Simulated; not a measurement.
# In4Zr2, PBE: a self-consistent calculation at fixed positions

Program: an electronic-structure code (development build), plane waves with its own PAW datasets. The cell is a known structure type with other elements put in, then strained and with its atoms displaced. It was generated, and needn't be a real material.

## Input

Lengths are in Å, energies in eV and positions fractional. Keys for the starting density, mixing and convergence are left out.

```yaml
crystal:
  lattice:
    - [4.084358, 0.000601, 0.002702]
    - [2.04099, -8.046496, 2.0e-06]
    - [-0.002682, -0.000678, -4.047889]
  atoms:
    - { symbol: In, position: [0.72238, 0.508193, 0.657328] }
    - { symbol: In, position: [0.191154, 0.481533, 0.251454] }
    - { symbol: Zr, position: [0.102707, 0.792584, 0.754788] }
    - { symbol: Zr, position: [0.881409, 0.206915, 0.243004] }
    - { symbol: In, position: [0.456738, 0.103702, 0.706984] }
    - { symbol: In, position: [0.591187, 0.877575, 0.232033] }
kpoints:
  mp_grid: { grid: [5, 3, 5], shift: [0.5, 0.0, 0.5] }
magnetization:
  spin_polarized: false
scf:
  occupations: { method: fermi_dirac }
  lower_state_search: "off"
hamiltonian:
  pseudopotentials: { kind: paw }
  xc: pbe
basis:
  ecutwfc: 420
```

## Result

- Free energy: -30758.5502 eV per cell, -5126.4250 eV per atom (its zero depends on the PAW datasets)
- Energy extrapolated to zero smearing: -30758.4747 eV per cell
- Valence electrons: 76
- k-points at the start of the run: 38
- Spin: not polarised

Electrons near each atom are the smooth valence density's integral over a sphere (radii in Å: In 1.40, Zr 1.40). The spheres may overlap, only waves up to 11 Å⁻¹ are summed, and the values aren't ionic charges.

| Atom | Electrons |
|---|---|
| In 1 | 11.71 |
| In 2 | 11.71 |
| Zr 3 | 9.98 |
| Zr 4 | 9.99 |
| In 5 | 11.74 |
| In 6 | 11.75 |

Long-wave Fourier components of the smooth valence density, as its integral over the cell times exp(-iG·r), in electrons:

| h k l | d, Å | Re | Im |
|---|---|---|---|
| 0 1 0 | 8.047 | 0.01 | 0.30 |
| 0 0 1 | 4.048 | -6.16 | -1.83 |
| 0 2 0 | 4.023 | 7.71 | 1.49 |
| 1 0 0 | 3.959 | -3.15 | 3.62 |
| 1 1 0 | 3.959 | -8.28 | 1.28 |
| 0 1 1 | 3.617 | -0.07 | 3.65 |
| 0 1 -1 | 3.616 | 7.84 | -0.03 |
| 1 -1 0 | 3.250 | -12.2 | 1.15 |
| 1 2 0 | 3.249 | -8.94 | 1.52 |
| 0 2 1 | 2.854 | 5.71 | 3.59 |
| 0 2 -1 | 2.853 | -15.4 | 2.47 |
| 1 0 -1 | 2.832 | 2.00 | 1.16 |
| 1 1 -1 | 2.832 | -1.27 | -1.37 |
| 1 1 1 | 2.829 | 2.95 | 7.28 |

This state isn't known to be the ground state.
